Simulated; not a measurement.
# ClK, a composed functional: a self-consistent calculation at fixed positions

Program: an electronic-structure code (development build), plane waves with its own PAW datasets. The cell is a known structure type with other elements put in, at an estimated volume. It was generated, and needn't be a real material.

## Input

Lengths are in Å, energies in eV and positions fractional. Keys for the starting density, mixing and convergence are left out.

```yaml
crystal:
  lattice:
    - [0.0, 3.164009, 3.164009]
    - [3.164009, 0.0, 3.164009]
    - [3.164009, 3.164009, 0.0]
  atoms:
    - { symbol: Cl, position: [0.5, 0.5, 0.5] }
    - { symbol: K, position: [0.0, 0.0, 0.0] }
kpoints:
  mp_grid: { grid: [5, 5, 5], shift: [0.0, 0.0, 0.0] }
magnetization:
  spin_polarized: false
scf:
  occupations: { method: fermi_dirac }
  lower_state_search: "off"
hamiltonian:
  pseudopotentials: { kind: paw }
  xc: { exchange: r2scan, correlation: pbe }
basis:
  ecutwfc: 500
```

## Result

- Free energy: -2630.7137 eV per cell, -1315.3569 eV per atom (its zero depends on the PAW datasets)
- Energy extrapolated to zero smearing: -2630.7137 eV per cell
- Valence electrons: 16
- k-points at the start of the run: 10
- Spin: not polarised

Electrons near each atom are the smooth valence density's integral over a sphere (radii in Å: Cl 1.28, K 1.40). The spheres may overlap, only waves up to 11 Å⁻¹ are summed, and the values aren't ionic charges.

| Atom | Electrons |
|---|---|
| Cl 1 | 6.26 |
| K 2 | 7.83 |

Long-wave Fourier components of the smooth valence density, as its integral over the cell times exp(-iG·r), in electrons:

| h k l | d, Å | Re | Im |
|---|---|---|---|
| 0 0 1 | 3.654 | 1.35 | 0.00 |
| 0 1 0 | 3.654 | 1.35 | 0.00 |
| 1 0 0 | 3.654 | 1.35 | 0.00 |
| 1 1 1 | 3.654 | 1.35 | 0.00 |
| 0 1 1 | 3.164 | 9.17 | 0.00 |
| 1 0 1 | 3.164 | 9.17 | 0.00 |
| 1 1 0 | 3.164 | 9.17 | 0.00 |
| 0 1 -1 | 2.237 | 5.50 | 0.00 |
| 1 0 -1 | 2.237 | 5.50 | 0.00 |
| 1 1 2 | 2.237 | 5.50 | 0.00 |
| 1 2 1 | 2.237 | 5.50 | 0.00 |
| 1 -1 0 | 2.237 | 5.50 | 0.00 |
| 2 1 1 | 2.237 | 5.50 | 0.00 |
| 0 1 2 | 1.908 | 1.59 | 0.00 |

This state isn't known to be the ground state.
